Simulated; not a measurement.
# Co2Sb2S2, r2SCAN: a self-consistent calculation at fixed positions

Program: an electronic-structure code (development build), plane waves with its own PAW datasets. The cell is a slab in vacuum. It was generated, and needn't be a real material.

## Input

Lengths are in Å, energies in eV and positions fractional. Keys for the starting density, mixing and convergence are left out.

```yaml
crystal:
  lattice:
    - [5.00867, 0.0, 0.0]
    - [0.009745, -3.719241, 0.0]
    - [0.0, 0.0, 21.73246482]
  atoms:
    - { symbol: Co, position: [0.269436, 0.021251, 0.56490727] }
    - { symbol: Co, position: [0.721809, 0.490776, 0.42574152] }
    - { symbol: Sb, position: [0.04696, 0.013769, 0.39111993] }
    - { symbol: Sb, position: [0.953431, 0.487603, 0.53124266] }
    - { symbol: S, position: [0.466183, 0.01831, 0.46632099] }
    - { symbol: S, position: [0.533618, 0.50015, 0.60888008] }
kpoints:
  mp_grid: { grid: [4, 5, 1], shift: [0.0, 0.5, 0.0] }
magnetization:
  spin_polarized: false
scf:
  occupations: { method: fermi_dirac }
  lower_state_search: "off"
hamiltonian:
  pseudopotentials: { kind: paw }
  xc: r2scan
efield:
  axis: 3
  dipole_correction: true
basis:
  ecutwfc: 500
```

## Result

- Free energy: -25071.4479 eV per cell, -4178.5747 eV per atom (its zero depends on the PAW datasets)
- Energy extrapolated to zero smearing: -25071.3740 eV per cell
- Valence electrons: 76
- k-points at the start of the run: 11
- Spin: not polarised

Electrons near each atom are the smooth valence density's integral over a sphere (radii in Å: Co 1.39, Sb 1.40, S 1.32). The spheres may overlap, only waves up to 11 Å⁻¹ are summed, and the values aren't ionic charges.

| Atom | Electrons |
|---|---|
| Co 1 | 16.56 |
| Co 2 | 16.63 |
| Sb 3 | 13.04 |
| Sb 4 | 13.07 |
| S 5 | 5.31 |
| S 6 | 5.16 |

Long-wave Fourier components of the smooth valence density, as its integral over the cell times exp(-iG·r), in electrons:

| h k l | d, Å | Re | Im |
|---|---|---|---|
| 0 0 1 | 21.733 | -66.9 | -4.85 |
| 0 0 2 | 10.866 | 43.4 | 6.54 |
| 0 0 3 | 7.244 | -14.9 | -3.67 |
| 0 0 4 | 5.433 | -9.12 | -2.80 |
| 1 0 0 | 5.009 | 9.84 | -0.12 |
| 1 0 1 | 4.881 | 0.32 | -6.50 |
| 1 0 -1 | 4.881 | -17.3 | 6.39 |
| 1 0 2 | 4.549 | -11.3 | 8.73 |
| 1 0 -2 | 4.549 | 21.5 | -7.90 |
| 0 0 5 | 4.346 | 23.0 | 10.3 |
| 1 0 3 | 4.120 | 19.9 | -4.50 |
| 1 0 -3 | 4.120 | -23.1 | 3.24 |
| 0 1 0 | 3.719 | -0.17 | -4.75 |
| 1 0 4 | 3.683 | -23.2 | -4.39 |

This state isn't known to be the ground state.
